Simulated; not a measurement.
# Ba2YCu3O7, r2SCAN: a self-consistent calculation at fixed positions

Program: an electronic-structure code (development build), plane waves with its own PAW datasets. The cell is strained, with displaced atoms. It was generated, and needn't be a real material.

## Input

Lengths are in Å, energies in eV and positions fractional. Keys for the starting density, mixing and convergence are left out.

```yaml
crystal:
  lattice:
    - [3.84334, -0.003124, -0.003892]
    - [-0.003179, 3.959391, 0.022574]
    - [-0.011876, 0.0677, 11.928375]
  atoms:
    - { symbol: Ba, position: [0.520717, 0.50865, 0.182668] }
    - { symbol: Ba, position: [0.514391, 0.483001, 0.812089] }
    - { symbol: "Y", position: [0.514154, 0.529727, 0.501255] }
    - { symbol: Cu, position: [0.948833, 0.0228, 0.997781] }
    - { symbol: Cu, position: [0.038837, 0.034029, 0.363635] }
    - { symbol: Cu, position: [0.028782, 0.005247, 0.62278] }
    - { symbol: O, position: [0.040676, 0.965904, 0.153175] }
    - { symbol: O, position: [0.006172, 0.007995, 0.850613] }
    - { symbol: O, position: [0.486644, 0.018898, 0.389991] }
    - { symbol: O, position: [0.501306, 0.047393, 0.626153] }
    - { symbol: O, position: [0.996005, 0.511972, 0.377143] }
    - { symbol: O, position: [0.997167, 0.490499, 0.635113] }
    - { symbol: O, position: [0.014989, 0.496772, 0.000291] }
kpoints:
  mp_grid: { grid: [5, 5, 2], shift: [0.5, 0.5, 0.0] }
magnetization:
  spin_polarized: false
scf:
  occupations: { method: fermi_dirac }
  lower_state_search: "off"
hamiltonian:
  pseudopotentials: { kind: paw }
  xc: r2scan
basis:
  ecutwfc: 500
```

## Result

- Free energy: -39669.4722 eV per cell, -3051.4979 eV per atom (its zero depends on the PAW datasets)
- Energy extrapolated to zero smearing: -39669.3854 eV per cell
- Valence electrons: 130
- k-points at the start of the run: 26
- Spin: not polarised

Electrons near each atom are the smooth valence density's integral over a sphere (radii in Å: Ba 1.40, Y 1.40, Cu 1.40, O 0.95). The spheres may overlap, only waves up to 11 Å⁻¹ are summed, and the values aren't ionic charges.

| Atom | Electrons |
|---|---|
| Ba 1 | 7.38 |
| Ba 2 | 7.39 |
| Y 3 | 8.87 |
| Cu 4 | 19.38 |
| Cu 5 | 19.24 |
| Cu 6 | 19.14 |
| O 7 | 5.62 |
| O 8 | 5.66 |
| O 9 | 5.76 |
| O 10 | 5.72 |
| O 11 | 5.69 |
| O 12 | 5.68 |
| O 13 | 5.58 |

Long-wave Fourier components of the smooth valence density, as the integral over the cell of the density times exp(-iG·r), in electrons:

| h k l | d, Å | Re | Im |
|---|---|---|---|
| 0 0 1 | 11.928 | -14.0 | 0.05 |
| 0 0 2 | 5.964 | 16.4 | -0.14 |
| 0 0 3 | 3.976 | 32.8 | 1.93 |
| 0 1 0 | 3.959 | 35.2 | -6.53 |
| 1 0 0 | 3.843 | 44.7 | -2.16 |
| 0 1 1 | 3.770 | -1.96 | 0.26 |
| 0 1 -1 | 3.745 | -3.66 | 1.37 |
| 1 0 -1 | 3.660 | 9.79 | 8.84 |
| 1 0 1 | 3.656 | 5.82 | 7.29 |
| 0 1 2 | 3.316 | 9.37 | -0.43 |
| 0 1 -2 | 3.281 | 3.54 | -1.35 |
| 1 0 -2 | 3.233 | 12.2 | 4.35 |
| 1 0 2 | 3.228 | 12.8 | 5.59 |
| 0 0 4 | 2.982 | -29.3 | -0.78 |

This state isn't known to be the ground state.
